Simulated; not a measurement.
# H6Mg2K2Li6Br2O2, PBE: a self-consistent calculation at fixed positions

Program: an electronic-structure code (development build), plane waves with its own PAW datasets. The cell is a stack of two films. It was generated, and needn't be a real material.

## Input

Lengths are in Å, energies in eV and positions fractional. Keys for the starting density, mixing and convergence are left out.

```yaml
crystal:
  lattice:
    - [4.136803, -0.04336, -0.004105]
    - [0.04336, -4.178303, -0.102662]
    - [-0.016826, 0.420851, 16.875897]
  atoms:
    - { symbol: H, position: [0.507178, 0.641863, 0.049625] }
    - { symbol: H, position: [0.509993, 0.670812, 0.298474] }
    - { symbol: H, position: [0.527903, 0.217827, 0.176386] }
    - { symbol: H, position: [0.570655, 0.252525, 0.43247] }
    - { symbol: H, position: [0.981675, 0.693464, 0.188597] }
    - { symbol: H, position: [0.004932, 0.678872, 0.418975] }
    - { symbol: Mg, position: [0.571676, 0.69713, 0.182314] }
    - { symbol: Mg, position: [0.544286, 0.733728, 0.425731] }
    - { symbol: K, position: [0.976139, 0.210577, 0.059368] }
    - { symbol: K, position: [0.905674, 0.240324, 0.31126] }
    - { symbol: Li, position: [0.559895, 0.512306, 0.542703] }
    - { symbol: Li, position: [0.621266, 0.478584, 0.802916] }
    - { symbol: Li, position: [0.083748, 0.495499, 0.686158] }
    - { symbol: Li, position: [0.145715, 0.525688, 0.916516] }
    - { symbol: Li, position: [0.164602, 0.998545, 0.543806] }
    - { symbol: Li, position: [0.099448, 0.004761, 0.803211] }
    - { symbol: Br, position: [0.600679, 0.035339, 0.666682] }
    - { symbol: Br, position: [0.585713, 0.95603, 0.926855] }
    - { symbol: O, position: [0.043518, 0.486715, 0.558699] }
    - { symbol: O, position: [0.097295, 0.531628, 0.794627] }
kpoints:
  mp_grid: { grid: [4, 4, 1], shift: [0.5, 0.5, 0.5] }
magnetization:
  spin_polarized: false
scf:
  occupations: { method: fermi_dirac }
  lower_state_search: "off"
hamiltonian:
  pseudopotentials: { kind: paw }
  xc: pbe
basis:
  ecutwfc: 420
```

## Result

- Free energy: -14957.0206 eV per cell, -747.8510 eV per atom (its zero depends on the PAW datasets)
- Energy extrapolated to zero smearing: -14957.0175 eV per cell
- Valence electrons: 88
- k-points at the start of the run: 8
- Spin: not polarised

Electrons near each atom are the smooth valence density's integral over a sphere (radii in Å: H 0.66, Mg 1.40, K 1.40, Li 1.40, Br 1.40, O 0.95). The spheres may overlap, only waves up to 11 Å⁻¹ are summed, and the values aren't ionic charges.

| Atom | Electrons |
|---|---|
| H 1 | 0.61 |
| H 2 | 0.65 |
| H 3 | 0.64 |
| H 4 | 0.64 |
| H 5 | 0.67 |
| H 6 | 0.63 |
| Mg 7 | 8.99 |
| Mg 8 | 8.88 |
| K 9 | 7.87 |
| K 10 | 7.88 |
| Li 11 | 2.96 |
| Li 12 | 2.87 |
| Li 13 | 3.17 |
| Li 14 | 2.67 |
| Li 15 | 2.74 |
| Li 16 | 2.85 |
| Br 17 | 6.10 |
| Br 18 | 6.13 |
| O 19 | 5.54 |
| O 20 | 5.64 |

Long-wave Fourier components of the smooth valence density, as its integral over the cell times exp(-iG·r), in electrons:

| h k l | d, Å | Re | Im |
|---|---|---|---|
| 0 0 1 | 16.860 | -3.74 | -0.62 |
| 0 0 2 | 8.430 | -0.84 | 0.20 |
| 0 0 3 | 5.620 | -6.29 | -2.10 |
| 0 0 4 | 4.215 | -1.67 | -1.56 |
| 0 1 0 | 4.174 | -9.50 | 5.35 |
| 1 0 0 | 4.136 | -0.31 | 7.69 |
| 0 1 -1 | 4.099 | 2.18 | -2.79 |
| 1 0 -1 | 4.018 | -7.58 | -7.40 |
| 1 0 1 | 4.016 | 13.2 | 7.66 |
| 0 1 1 | 4.005 | 8.08 | -6.11 |
| 0 1 -2 | 3.816 | 6.33 | -0.62 |
| 1 0 -2 | 3.715 | -1.17 | -0.52 |
| 1 0 2 | 3.712 | -1.05 | -3.92 |
| 0 1 2 | 3.669 | -0.10 | 0.46 |

This state isn't known to be the ground state.
